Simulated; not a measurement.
# Cu2O6C2H4, r2SCAN: a self-consistent calculation at fixed positions

Program: an electronic-structure code (development build), plane waves with its own PAW datasets. The cell is strained, with displaced atoms. It was generated, and needn't be a real material.

## Input

Lengths are in Å, energies in eV and positions fractional. Keys for the starting density, mixing and convergence are left out.

```yaml
crystal:
  lattice:
    - [3.247843, 0.097405, 0.091889]
    - [0.177583, 6.118357, 0.168646]
    - [-1.27797, 0.15709, 6.952438]
  atoms:
    - { symbol: Cu, position: [0.526637, 0.487025, 0.504952] }
    - { symbol: Cu, position: [0.517416, 0.000112, 0.499092] }
    - { symbol: O, position: [0.100233, 0.748076, 0.452526] }
    - { symbol: O, position: [0.896576, 0.253314, 0.559361] }
    - { symbol: O, position: [0.415274, 0.428316, 0.230138] }
    - { symbol: O, position: [0.583725, 0.941, 0.76709] }
    - { symbol: O, position: [0.595877, 0.56591, 0.7733] }
    - { symbol: O, position: [0.41477, 0.049306, 0.236196] }
    - { symbol: C, position: [0.40933, 0.256012, 0.144203] }
    - { symbol: C, position: [0.578897, 0.750118, 0.85858] }
    - { symbol: H, position: [0.394945, 0.255058, 0.994554] }
    - { symbol: H, position: [0.589694, 0.746448, 0.994769] }
    - { symbol: H, position: [0.057419, 0.747333, 0.309513] }
    - { symbol: H, position: [0.960615, 0.243931, 0.681231] }
kpoints:
  mp_grid: { grid: [6, 3, 3], shift: [0.0, 0.0, 0.5] }
magnetization:
  spin_polarized: false
scf:
  occupations: { method: fermi_dirac }
  lower_state_search: "off"
hamiltonian:
  pseudopotentials: { kind: paw }
  xc: r2scan
total_charge: -1
basis:
  ecutwfc: 500
```

## Result

- Free energy: -17230.2276 eV per cell, -1230.7305 eV per atom (its zero depends on the PAW datasets)
- Energy extrapolated to zero smearing: -17230.1317 eV per cell
- Valence electrons: 87
- k-points at the start of the run: 28
- Spin: not polarised

Electrons near each atom are the smooth valence density's integral over a sphere (radii in Å: Cu 1.40, O 0.95, C 1.06, H 0.66). The spheres may overlap, only waves up to 11 Å⁻¹ are summed, and the values aren't ionic charges.

| Atom | Electrons |
|---|---|
| Cu 1 | 19.28 |
| Cu 2 | 19.14 |
| O 3 | 5.84 |
| O 4 | 6.06 |
| O 5 | 6.03 |
| O 6 | 5.94 |
| O 7 | 5.94 |
| O 8 | 5.86 |
| C 9 | 5.24 |
| C 10 | 5.35 |
| H 11 | 0.93 |
| H 12 | 1.08 |
| H 13 | 1.00 |
| H 14 | 1.43 |

Long-wave Fourier components of the smooth valence density, as its integral over the cell times exp(-iG·r), in electrons:

| h k l | d, Å | Re | Im |
|---|---|---|---|
| 0 0 1 | 6.978 | -38.6 | 0.84 |
| 0 1 0 | 6.104 | 0.15 | -1.29 |
| 0 1 1 | 4.722 | -8.06 | 0.66 |
| 0 1 -1 | 4.476 | 7.21 | 2.16 |
| 0 0 2 | 3.489 | 19.5 | -0.89 |
| 1 0 0 | 3.205 | -41.9 | 4.21 |
| 0 1 2 | 3.102 | -13.1 | 0.26 |
| 1 0 -1 | 3.101 | 29.8 | -4.00 |
| 0 2 0 | 3.052 | 26.4 | 3.18 |
| 0 1 -2 | 2.961 | 11.6 | -1.95 |
| 1 1 0 | 2.920 | -1.12 | -0.13 |
| 0 2 1 | 2.853 | -20.7 | -2.24 |
| 1 1 -1 | 2.812 | -18.3 | -1.14 |
| 1 -1 0 | 2.763 | -0.07 | -2.08 |

This state isn't known to be the ground state.
